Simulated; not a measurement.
# CrSn3O12Ba4, r2SCAN: a self-consistent calculation at fixed positions

Program: an electronic-structure code (development build), plane waves with its own PAW datasets. The cell is a crystal's, with a point defect. It was generated, and needn't be a real material.

## Input

Lengths are in Å, energies in eV and positions fractional. Keys for the starting density, mixing and convergence are left out.

```yaml
crystal:
  lattice:
    - [4.11611097, 4.11611097, 0.0]
    - [-4.11611097, 4.11611097, 0.0]
    - [0.0, 0.0, 8.23222195]
  atoms:
    - { symbol: Cr, position: [0.0, 0.0, 0.0], spin: -3.38 }
    - { symbol: Sn, position: [0.0, 0.0, 0.5] }
    - { symbol: Sn, position: [0.5, 0.5, 0.0] }
    - { symbol: Sn, position: [0.5, 0.5, 0.5] }
    - { symbol: O, position: [0.25, 0.75, 0.0] }
    - { symbol: O, position: [0.25, 0.75, 0.5] }
    - { symbol: O, position: [0.75, 0.25, 0.0] }
    - { symbol: O, position: [0.75, 0.25, 0.5] }
    - { symbol: O, position: [0.25, 0.25, 0.0] }
    - { symbol: O, position: [0.25, 0.25, 0.5] }
    - { symbol: O, position: [0.75, 0.75, 0.0] }
    - { symbol: O, position: [0.75, 0.75, 0.5] }
    - { symbol: O, position: [0.0, 0.0, 0.25] }
    - { symbol: O, position: [0.0, 0.0, 0.75] }
    - { symbol: O, position: [0.5, 0.5, 0.25] }
    - { symbol: O, position: [0.5, 0.5, 0.75] }
    - { symbol: Ba, position: [0.5, 0.0, 0.25] }
    - { symbol: Ba, position: [0.5, 0.0, 0.75] }
    - { symbol: Ba, position: [0.0, 0.5, 0.25] }
    - { symbol: Ba, position: [0.0, 0.5, 0.75] }
kpoints:
  mp_grid: { grid: [3, 3, 3], shift: [0.5, 0.5, 0.0] }
magnetization:
  spin_polarized: true
scf:
  occupations: { method: fermi_dirac }
  lower_state_search: "off"
hamiltonian:
  pseudopotentials: { kind: paw }
  xc: r2scan
basis:
  ecutwfc: 500
```

## Result

- Free energy: -52197.3792 eV per cell, -2609.8690 eV per atom (its zero depends on the PAW datasets)
- Valence electrons: 168
- Spin: collinear
- Total spin moment of the cell: about -2.0 μB

Electrons near each atom are the smooth valence density's integral over a sphere (radii in Å: Cr 1.40, Sn 1.40, O 0.95, Ba 1.40). The spheres may overlap, only waves up to 11 Å⁻¹ are summed, and the values aren't ionic charges. The spin moments are the program's own, from other spheres that don't overlap.

| Atom | Electrons | Spin moment, μB |
|---|---|---|
| Cr 1 | 13.43 | -2.05 |
| Sn 2 | 12.71 | 0.00 |
| Sn 3 | 12.72 | 0.00 |
| Sn 4 | 12.71 | 0.00 |
| O 5 | 5.70 | 0.05 |
| O 6 | 5.77 | 0.01 |
| O 7 | 5.70 | 0.05 |
| O 8 | 5.77 | 0.01 |
| O 9 | 5.70 | 0.05 |
| O 10 | 5.77 | 0.01 |
| O 11 | 5.70 | 0.05 |
| O 12 | 5.77 | 0.01 |
| O 13 | 5.70 | 0.04 |
| O 14 | 5.70 | 0.04 |
| O 15 | 5.77 | 0.01 |
| O 16 | 5.77 | 0.01 |
| Ba 17 | 7.38 | 0.00 |
| Ba 18 | 7.38 | 0.00 |
| Ba 19 | 7.38 | 0.00 |
| Ba 20 | 7.38 | 0.00 |

Long-wave Fourier components of the smooth valence density, as its integral over the cell times exp(-iG·r), in electrons:

| h k l | d, Å | Re | Im |
|---|---|---|---|
| 0 0 1 | 8.232 | 0.31 | 0.00 |
| 0 1 0 | 5.821 | 0.56 | 0.00 |
| 1 0 0 | 5.821 | 0.56 | 0.00 |
| 0 1 1 | 4.753 | 0.74 | 0.00 |
| 0 1 -1 | 4.753 | 0.74 | 0.00 |
| 1 0 1 | 4.753 | 0.74 | 0.00 |
| 1 0 -1 | 4.753 | 0.74 | 0.00 |
| 0 0 2 | 4.116 | 40.0 | 0.00 |
| 1 1 0 | 4.116 | 40.0 | 0.00 |
| 1 -1 0 | 4.116 | 40.0 | 0.00 |
| 1 1 1 | 3.682 | 0.97 | 0.00 |
| 1 1 -1 | 3.682 | 0.97 | 0.00 |
| 1 -1 1 | 3.682 | 0.97 | 0.00 |
| 1 -1 -1 | 3.682 | 0.97 | 0.00 |

This state isn't known to be the ground state.
